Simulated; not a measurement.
# Co2Nb2O8, PBE +U: a self-consistent calculation at fixed positions

Program: an electronic-structure code (development build), plane waves with its own PAW datasets. The cell matches entry 2002264 of the Crystallography Open Database, at 0.983 times its volume per atom.

## Input

Lengths are in Å, energies in eV and positions fractional. Keys for the starting density, mixing and convergence are left out.

```yaml
crystal:
  lattice:
    - [6.02967825, 1.86373681, 0.0]
    - [6.02967825, -1.86373681, 0.0]
    - [1.95772403, 0.0, -6.171539]
  atoms:
    - { symbol: Co, position: [0.1947, 0.1947, 0.1998] }
    - { symbol: Co, position: [0.8053, 0.8053, 0.8002] }
    - { symbol: Nb, position: [0.1026, 0.1026, 0.7678] }
    - { symbol: Nb, position: [0.8974, 0.8974, 0.2322] }
    - { symbol: O, position: [0.263, 0.263, 0.857] }
    - { symbol: O, position: [0.737, 0.737, 0.143] }
    - { symbol: O, position: [0.36, 0.36, 0.202] }
    - { symbol: O, position: [0.64, 0.64, 0.798] }
    - { symbol: O, position: [0.059, 0.059, 0.133] }
    - { symbol: O, position: [0.941, 0.941, 0.867] }
    - { symbol: O, position: [0.137, 0.137, 0.488] }
    - { symbol: O, position: [0.863, 0.863, 0.512] }
kpoints:
  mp_grid: { grid: [5, 5, 3], shift: [0.5, 0.5, 0.0] }
magnetization:
  spin_polarized: true
scf:
  occupations: { method: fermi_dirac }
hamiltonian:
  pseudopotentials: { kind: paw }
  xc: pbe
  hubbard:
    projectors: all-electron-ortho-atomic
    sites: [{ species: Co, l: d, u_eff: 4.45 }]
basis:
  ecutwfc: 420
```

## Result

- Free energy: -23894.2860 eV per cell, -1991.1905 eV per atom (its zero depends on the PAW datasets)
- Energy extrapolated to zero smearing: -23894.2860 eV per cell
- Valence electrons: 108
- k-points at the start of the run: 38 (the crystal's symmetry wasn't imposed)
- Spin: collinear, with every site's spin moment under 0.01 μB

Electrons near each atom are the smooth valence density's integral over a sphere (radii in Å: Co 1.39, Nb 1.40, O 0.95). The spheres may overlap, only waves up to 11 Å⁻¹ are summed, and the values aren't ionic charges.

| Atom | Electrons |
|---|---|
| Co 1 | 17.77 |
| Co 2 | 17.77 |
| Nb 3 | 12.62 |
| Nb 4 | 12.62 |
| O 5 | 5.69 |
| O 6 | 5.69 |
| O 7 | 5.84 |
| O 8 | 5.84 |
| O 9 | 5.82 |
| O 10 | 5.82 |
| O 11 | 5.87 |
| O 12 | 5.87 |

Long-wave Fourier components of the smooth valence density, as its integral over the cell times exp(-iG·r), in electrons:

| h k l | d, Å | Re | Im |
|---|---|---|---|
| 0 0 1 | 6.171 | 18.7 | 0.00 |
| 1 1 0 | 5.747 | -24.3 | 0.00 |
| 1 1 1 | 5.033 | -3.64 | 0.00 |
| 1 1 -1 | 3.687 | -7.34 | 0.00 |
| 1 0 0 | 3.546 | 30.0 | 0.00 |
| 0 1 0 | 3.546 | 30.0 | 0.00 |
| 1 0 1 | 3.206 | -15.5 | 0.00 |
| 0 1 1 | 3.206 | -15.5 | 0.00 |
| 1 1 2 | 3.144 | 5.53 | 0.00 |
| 0 0 2 | 3.086 | -35.0 | 0.00 |
| 2 2 1 | 2.972 | 34.7 | 0.00 |
| 1 0 -1 | 2.958 | 18.1 | 0.00 |
| 0 1 -1 | 2.958 | 18.1 | 0.00 |
| 2 2 0 | 2.874 | -13.9 | 0.00 |

This state isn't known to be the ground state.
